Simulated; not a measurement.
# TaIrF6, PBE: a self-consistent calculation at fixed positions

Program: an electronic-structure code (development build), plane waves with its own PAW datasets. The cell is disordered. It was generated, and needn't be a real material.

## Input

Lengths are in Å, energies in eV and positions fractional. Keys for the starting density, mixing and convergence are left out.

```yaml
crystal:
  lattice:
    - [5.426163, -0.323965, -0.384363]
    - [-0.631299, 4.923496, 1.228225]
    - [-0.037753, 0.724687, 4.462047]
  atoms:
    - { symbol: Ta, position: [0.169922, 0.204403, 0.809688] }
    - { symbol: Ir, position: [0.853428, 0.755458, 0.462923] }
    - { symbol: F, position: [0.430402, 0.544824, 0.272608] }
    - { symbol: F, position: [0.668944, 0.221291, 0.686136] }
    - { symbol: F, position: [0.822202, 0.313901, 0.249219] }
    - { symbol: F, position: [0.685814, 0.647167, 0.987382] }
    - { symbol: F, position: [0.475905, 0.168028, 0.335488] }
    - { symbol: F, position: [0.316619, 0.780182, 0.443008] }
kpoints:
  mp_grid: { grid: [4, 4, 4], shift: [0.5, 0.5, 0.5] }
magnetization:
  spin_polarized: false
scf:
  occupations: { method: fermi_dirac, width: 0.095 }
  lower_state_search: "off"
hamiltonian:
  pseudopotentials: { kind: paw }
  xc: pbe
basis:
  ecutwfc: 420
```

## Result

- Free energy: -26696.3785 eV per cell, -3337.0473 eV per atom (its zero depends on the PAW datasets)
- Energy extrapolated to zero smearing: -26696.2258 eV per cell
- Valence electrons: 72
- k-points at the start of the run: 32
- Spin: not polarised

Electrons near each atom are the smooth valence density's integral over a sphere (radii in Å: Ta 1.40, Ir 1.40, F 0.96). The spheres may overlap, only waves up to 11 Å⁻¹ are summed, and the values aren't ionic charges.

| Atom | Electrons |
|---|---|
| Ta 1 | 10.23 |
| Ir 2 | 15.15 |
| F 3 | 6.55 |
| F 4 | 6.57 |
| F 5 | 6.53 |
| F 6 | 6.55 |
| F 7 | 6.54 |
| F 8 | 6.53 |

Long-wave Fourier components of the smooth valence density, as its integral over the cell times exp(-iG·r), in electrons:

| h k l | d, Å | Re | Im |
|---|---|---|---|
| 1 0 0 | 5.342 | -4.41 | 10.4 |
| 0 1 0 | 4.628 | -3.79 | 0.03 |
| 0 0 1 | 4.158 | -15.0 | -8.44 |
| 0 1 1 | 3.934 | 3.29 | -2.73 |
| 1 -1 0 | 3.853 | 8.08 | -8.47 |
| 1 -1 -1 | 3.445 | 8.31 | 2.10 |
| 1 0 -1 | 3.299 | -3.25 | -8.50 |
| 1 0 1 | 3.263 | 2.15 | 5.56 |
| 1 1 0 | 3.226 | -0.93 | -1.51 |
| 1 1 1 | 2.949 | 0.31 | -19.1 |
| 2 0 0 | 2.671 | -9.71 | 8.86 |
| 0 1 -1 | 2.631 | -10.2 | -13.0 |
| 2 -1 0 | 2.515 | 13.6 | -0.17 |
| 0 2 1 | 2.464 | 13.8 | -7.92 |

This state isn't known to be the ground state.
